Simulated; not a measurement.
# Hf10Sn6, a composed functional: a self-consistent calculation at fixed positions

Program: an electronic-structure code (development build), plane waves with its own PAW datasets. The cell matches entry 2310878 of the Crystallography Open Database, at 1.012 times its volume per atom.

## Input

Lengths are in Å, energies in eV and positions fractional. Keys for the starting density, mixing and convergence are left out.

```yaml
crystal:
  lattice:
    - [8.425373, 0.0, 0.0]
    - [-4.212687, 7.296588, 0.0]
    - [0.0, 0.0, 5.846853]
  atoms:
    - { symbol: Hf, position: [0.3333, 0.6667, 0.0] }
    - { symbol: Hf, position: [0.6666, 0.3333, 0.5] }
    - { symbol: Hf, position: [0.6667, 0.3333, 0.0] }
    - { symbol: Hf, position: [0.3334, 0.6667, 0.5] }
    - { symbol: Sn, position: [0.6, 0.0, 0.25] }
    - { symbol: Sn, position: [0.6, 0.6, 0.75] }
    - { symbol: Sn, position: [0.0, 0.6, 0.25] }
    - { symbol: Sn, position: [0.4, 0.0, 0.75] }
    - { symbol: Sn, position: [0.4, 0.4, 0.25] }
    - { symbol: Sn, position: [0.0, 0.4, 0.75] }
    - { symbol: Hf, position: [0.23, 0.0, 0.25] }
    - { symbol: Hf, position: [0.23, 0.23, 0.75] }
    - { symbol: Hf, position: [0.0, 0.23, 0.25] }
    - { symbol: Hf, position: [0.77, 0.0, 0.75] }
    - { symbol: Hf, position: [0.77, 0.77, 0.25] }
    - { symbol: Hf, position: [0.0, 0.77, 0.75] }
kpoints:
  mp_grid: { grid: [3, 3, 3], shift: [0.0, 0.0, 0.0] }
magnetization:
  spin_polarized: false
scf:
  occupations: { method: cold, width: 0.1808 }
  lower_state_search: "off"
hamiltonian:
  pseudopotentials: { kind: paw }
  xc: { exchange: r2scan, correlation: pbesol }
basis:
  ecutwfc: 500
```

## Result

- Free energy: -193742.3759 eV per cell, -12108.8985 eV per atom (its zero depends on the PAW datasets)
- Energy extrapolated to zero smearing: -193742.3561 eV per cell
- Valence electrons: 344
- k-points at the start of the run: 10
- Spin: not polarised

Electrons near each atom are the smooth valence density's integral over a sphere (radii in Å: Hf 1.40, Sn 1.40). The spheres may overlap, only waves up to 11 Å⁻¹ are summed, and the values aren't ionic charges.

| Atom | Electrons |
|---|---|
| Hf 1 | 24.04 |
| Hf 2 | 24.04 |
| Hf 3 | 24.04 |
| Hf 4 | 24.04 |
| Sn 5 | 12.53 |
| Sn 6 | 12.53 |
| Sn 7 | 12.53 |
| Sn 8 | 12.53 |
| Sn 9 | 12.53 |
| Sn 10 | 12.53 |
| Hf 11 | 23.77 |
| Hf 12 | 23.77 |
| Hf 13 | 23.77 |
| Hf 14 | 23.77 |
| Hf 15 | 23.77 |
| Hf 16 | 23.77 |

Long-wave Fourier components of the smooth valence density, as its integral over the cell times exp(-iG·r), in electrons:

| h k l | d, Å | Re | Im |
|---|---|---|---|
| 0 1 0 | 7.297 | -3.58 | 0.00 |
| 1 -1 0 | 7.297 | -3.60 | 0.00 |
| 1 0 0 | 7.297 | -3.60 | 0.00 |
| 1 0 1 | 4.563 | 0.02 | 0.00 |
| 1 0 -1 | 4.563 | 0.02 | 0.00 |
| 1 -1 1 | 4.563 | -0.02 | 0.00 |
| 1 -1 -1 | 4.563 | -0.02 | 0.00 |
| 1 1 0 | 4.213 | 26.4 | 0.00 |
| 1 -2 0 | 4.213 | 26.4 | 0.00 |
| 2 -1 0 | 4.213 | 26.4 | 0.00 |
| 0 2 0 | 3.648 | -44.8 | 0.00 |
| 2 -2 0 | 3.648 | -44.7 | 0.00 |
| 2 0 0 | 3.648 | -44.7 | 0.00 |
| 1 1 1 | 3.418 | -26.3 | 0.00 |

This state isn't known to be the ground state.
